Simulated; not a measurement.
# GeCu, PBE: a self-consistent calculation at fixed positions

Program: an electronic-structure code (development build), plane waves with its own PAW datasets. The system is an isolated atom, molecule or cluster in a periodic box.

## Input

Lengths are in Å, energies in eV and positions fractional. Keys for the starting density, mixing and convergence are left out.

```yaml
crystal:
  lattice:
    - [8.312987, 0.0, 0.0]
    - [0.0, 5.937811, 0.0]
    - [0.0, 0.0, 7.311043]
  atoms:
    - { symbol: Ge, position: [0.434208, 0.939174, 0.335785] }
    - { symbol: Cu, position: [0.65649, 0.961331, 0.537549] }
kpoints:
  mp_grid: { grid: [1, 1, 1], shift: [0.0, 0.0, 0.0] }
magnetization:
  spin_polarized: false
scf:
  occupations: { method: fermi_dirac }
  lower_state_search: "off"
hamiltonian:
  pseudopotentials: { kind: paw }
  xc: pbe
basis:
  ecutwfc: 420
```

## Result

- Free energy: -10915.3436 eV per cell, -5457.6718 eV per atom (its zero depends on the PAW datasets)
- Energy extrapolated to zero smearing: -10915.2355 eV per cell
- Valence electrons: 33
- k-points at the start of the run: 1
- Spin: not polarised

Electrons near each atom are the smooth valence density's integral over a sphere (radii in Å: Ge 1.40, Cu 1.40). The spheres may overlap, only waves up to 11 Å⁻¹ are summed, and the values aren't ionic charges.

| Atom | Electrons |
|---|---|
| Ge 1 | 12.46 |
| Cu 2 | 18.13 |

Long-wave Fourier components of the smooth valence density, as its integral over the cell times exp(-iG·r), in electrons:

| h k l | d, Å | Re | Im |
|---|---|---|---|
| 1 0 0 | 8.313 | -22.2 | 9.92 |
| 0 0 1 | 7.311 | -24.1 | -6.88 |
| 0 1 0 | 5.938 | 28.6 | 8.87 |
| 1 0 1 | 5.490 | 7.70 | -4.32 |
| 1 0 -1 | 5.490 | 22.6 | -18.8 |
| 1 1 0 | 4.832 | -20.8 | 2.92 |
| 1 -1 0 | 4.832 | -17.6 | 15.5 |
| 0 1 1 | 4.609 | -18.5 | -11.7 |
| 0 1 -1 | 4.609 | -24.1 | -0.61 |
| 2 0 0 | 4.157 | 1.30 | -7.02 |
| 1 1 1 | 4.031 | 6.41 | -2.69 |
| 1 1 -1 | 4.031 | 24.9 | -10.4 |
| 1 -1 1 | 4.031 | 7.27 | -6.44 |
| 1 -1 -1 | 4.031 | 14.8 | -22.8 |

This state isn't known to be the ground state.
